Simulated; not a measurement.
# Tl4KSe6, PBE: a self-consistent calculation at fixed positions

Program: an electronic-structure code (development build), plane waves with its own PAW datasets. The cell is a crystal's, with a point defect. It was generated, and needn't be a real material.

## Input

Lengths are in Å, energies in eV and positions fractional. Keys for the starting density, mixing and convergence are left out.

```yaml
crystal:
  lattice:
    - [8.385437, -0.052285, -0.134135]
    - [-0.024886, 4.046584, 0.117831]
    - [-1.586758, 0.328591, 11.559024]
  atoms:
    - { symbol: Tl, position: [0.090509, 0.241709, 0.651817] }
    - { symbol: Tl, position: [0.93176, 0.740137, 0.334245] }
    - { symbol: Tl, position: [0.748184, 0.198501, 0.004911] }
    - { symbol: Tl, position: [0.2812, 0.71986, 0.004789] }
    - { symbol: K, position: [0.572775, 0.707764, 0.655533] }
    - { symbol: Se, position: [0.13924, 0.264726, 0.19657] }
    - { symbol: Se, position: [0.838804, 0.728921, 0.796153] }
    - { symbol: Se, position: [0.467471, 0.225481, 0.792455] }
    - { symbol: Se, position: [0.542787, 0.764746, 0.226162] }
    - { symbol: Se, position: [0.706672, 0.255902, 0.514509] }
    - { symbol: Se, position: [0.319427, 0.794619, 0.485832] }
kpoints:
  mp_grid: { grid: [2, 5, 2], shift: [0.5, 0.5, 0.5] }
magnetization:
  spin_polarized: false
scf:
  occupations: { method: fermi_dirac }
  lower_state_search: "off"
hamiltonian:
  pseudopotentials: { kind: paw }
  xc: pbe
basis:
  ecutwfc: 420
```

## Result

- Free energy: -80125.1928 eV per cell, -7284.1084 eV per atom (its zero depends on the PAW datasets)
- Energy extrapolated to zero smearing: -80124.9261 eV per cell
- Valence electrons: 157
- k-points at the start of the run: 10
- Spin: not polarised

Electrons near each atom are the smooth valence density's integral over a sphere (radii in Å: Tl 1.40, K 1.40, Se 1.40). The spheres may overlap, only waves up to 11 Å⁻¹ are summed, and the values aren't ionic charges.

| Atom | Electrons |
|---|---|
| Tl 1 | 11.08 |
| Tl 2 | 11.09 |
| Tl 3 | 11.09 |
| Tl 4 | 11.11 |
| K 5 | 8.18 |
| Se 6 | 14.64 |
| Se 7 | 14.74 |
| Se 8 | 14.78 |
| Se 9 | 14.56 |
| Se 10 | 14.65 |
| Se 11 | 14.62 |

Long-wave Fourier components of the smooth valence density, as its integral over the cell times exp(-iG·r), in electrons:

| h k l | d, Å | Re | Im |
|---|---|---|---|
| 0 0 1 | 11.518 | -8.50 | 5.62 |
| 1 0 0 | 8.289 | -11.4 | 5.41 |
| 1 0 -1 | 7.270 | 12.9 | 6.30 |
| 1 0 1 | 6.291 | -11.5 | -9.55 |
| 0 0 2 | 5.759 | -11.3 | -6.93 |
| 1 0 -2 | 5.106 | 6.68 | -4.19 |
| 1 0 2 | 4.426 | -15.6 | -1.93 |
| 2 0 0 | 4.145 | -8.14 | -2.50 |
| 2 0 -1 | 4.103 | 13.3 | 4.89 |
| 0 1 0 | 4.042 | 2.75 | 5.88 |
| 0 1 1 | 3.883 | 11.2 | -4.53 |
| 0 0 3 | 3.839 | -18.6 | 3.13 |
| 0 1 -1 | 3.748 | -13.1 | -3.12 |
| 2 0 1 | 3.724 | -18.1 | 2.13 |

This state isn't known to be the ground state.
